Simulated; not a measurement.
# KWS2, PBE0 with spin-orbit coupling: a self-consistent calculation at fixed positions

Program: an electronic-structure code (development build), plane waves with its own PAW datasets. The cell is a known structure type with other elements put in, then strained and with its atoms displaced. It was generated, and needn't be a real material.

## Input

Lengths are in Å, energies in eV and positions fractional. Keys for the starting density, mixing and convergence are left out.

```yaml
crystal:
  lattice:
    - [3.952485, -0.008512, 0.003952]
    - [-1.983614, 3.401108, -0.027378]
    - [-1.971585, 1.083736, 7.123703]
  atoms:
    - { symbol: K, position: [0.018523, 0.038233, 0.003198] }
    - { symbol: W, position: [0.479511, 0.490117, 0.517377] }
    - { symbol: S, position: [0.232856, 0.772584, 0.696415] }
    - { symbol: S, position: [0.795464, 0.228687, 0.304546] }
kpoints:
  mp_grid: { grid: [3, 3, 2], shift: [0, 0, 0] }
magnetization:
  noncollinear: true
  spin_orbit: true
scf:
  occupations: { method: fermi_dirac }
hamiltonian:
  pseudopotentials: { kind: paw_fr }
  xc: pbe0
basis:
  ecutwfc: 420
```

## Result

The hybrid ran on the mesh above. Its free energy and density were then corrected to a 5×5×3 mesh, by adding the change that a PBE run showed between the two meshes.

- Free energy: -13734.5658 eV per cell, -3433.6415 eV per atom (its zero depends on the PAW datasets)
- Valence electrons: 35
- k-points at the start of the run: 10
- Spin: spinor wavefunctions, with every site's spin moment under 0.01 μB

Electrons near each atom are the smooth valence density's integral over a sphere (radii in Å: K 1.40, W 1.40, S 1.32). The spheres may overlap, only waves up to 11 Å⁻¹ are summed, and the values aren't ionic charges.

| Atom | Electrons |
|---|---|
| K 1 | 7.86 |
| W 2 | 11.95 |
| S 3 | 5.38 |
| S 4 | 5.31 |

Long-wave Fourier components of the smooth valence density, as its integral over the cell times exp(-iG·r), in electrons:

| h k l | d, Å | Re | Im |
|---|---|---|---|
| 0 0 1 | 7.133 | -7.83 | 1.16 |
| 0 0 2 | 3.567 | 8.72 | -2.05 |
| 1 -1 -1 | 3.375 | -2.49 | -0.65 |
| 1 0 0 | 3.364 | -1.33 | -1.82 |
| 0 1 0 | 3.362 | -1.87 | -1.85 |
| 1 -1 0 | 3.269 | 7.58 | 1.71 |
| 1 0 -1 | 3.254 | 7.10 | 1.91 |
| 0 1 1 | 3.224 | 7.19 | -1.72 |
| 0 1 -1 | 2.887 | 15.9 | 0.13 |
| 1 -1 -2 | 2.871 | 15.9 | 2.38 |
| 1 0 1 | 2.868 | 15.8 | -0.89 |
| 1 -1 1 | 2.685 | 0.77 | 0.49 |
| 1 0 -2 | 2.675 | 0.48 | -2.70 |
| 0 1 2 | 2.642 | 0.20 | -0.27 |

A later search on this cell and these settings reached a lower state, so the state above isn't the ground state.
